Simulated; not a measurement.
# PbTiO3, B3LYP: a self-consistent calculation at fixed positions

Program: an electronic-structure code (development build), plane waves with its own PAW datasets. The cell matches entry 2107526 of the Crystallography Open Database, at 1.036 times its volume per atom.

## Input

Lengths are in Å, energies in eV and positions fractional. Keys for the starting density, mixing and convergence are left out.

```yaml
crystal:
  lattice:
    - [3.990132, 0.0, 0.0]
    - [0.0, 3.990132, 0.0]
    - [0.0, 0.0, 4.087875]
  atoms:
    - { symbol: Pb, position: [0.0, 0.0, 0.0] }
    - { symbol: Ti, position: [0.5, 0.5, 0.525], spin: 1.0 }
    - { symbol: O, position: [0.5, 0.5, 0.072] }
    - { symbol: O, position: [0.5, 0.0, 0.572] }
    - { symbol: O, position: [0.0, 0.5, 0.572] }
kpoints:
  mp_grid: { grid: [3, 3, 3], shift: [0, 0, 0] }
magnetization:
  spin_polarized: true
scf:
  occupations: { method: fermi_dirac }
hamiltonian:
  pseudopotentials: { kind: paw }
  xc: b3lyp
basis:
  ecutwfc: 420
```

## Result

The hybrid ran on the mesh above. Its free energy and density were then corrected to a 5×5×5 mesh, by adding the change that a BLYP run showed between the two meshes.

- Free energy: -16139.2629 eV per cell, -3227.8526 eV per atom (its zero depends on the PAW datasets)
- Valence electrons: 44
- k-points at the start of the run: 6
- Spin: collinear, with every site's spin moment under 0.01 μB

Electrons near each atom are the smooth valence density's integral over a sphere (radii in Å: Pb 1.40, Ti 1.40, O 0.95). The spheres may overlap, only waves up to 11 Å⁻¹ are summed, and the values aren't ionic charges.

| Atom | Electrons |
|---|---|
| Pb 1 | 11.75 |
| Ti 2 | 11.62 |
| O 3 | 5.72 |
| O 4 | 5.72 |
| O 5 | 5.72 |

Long-wave Fourier components of the smooth valence density, as its integral over the cell times exp(-iG·r), in electrons:

| h k l | d, Å | Re | Im |
|---|---|---|---|
| 0 0 1 | 4.088 | -3.73 | 3.59 |
| 0 1 0 | 3.990 | -4.33 | 0.00 |
| 1 0 0 | 3.990 | -4.33 | 0.00 |
| 0 1 1 | 2.855 | 9.85 | 0.86 |
| 0 1 -1 | 2.855 | 9.85 | -0.86 |
| 1 0 1 | 2.855 | 9.85 | 0.86 |
| 1 0 -1 | 2.855 | 9.85 | -0.86 |
| 1 1 0 | 2.821 | 9.36 | 0.00 |
| 1 -1 0 | 2.821 | 9.36 | 0.00 |
| 1 1 1 | 2.322 | 9.81 | -3.98 |
| 1 1 -1 | 2.322 | 9.81 | 3.98 |
| 1 -1 1 | 2.322 | 9.81 | -3.98 |
| 1 -1 -1 | 2.322 | 9.81 | 3.98 |
| 0 0 2 | 2.044 | 14.9 | -8.97 |

This state isn't known to be the ground state. A hybrid can settle in a wrong state on a partly filled d or f shell, so these values are doubtful.
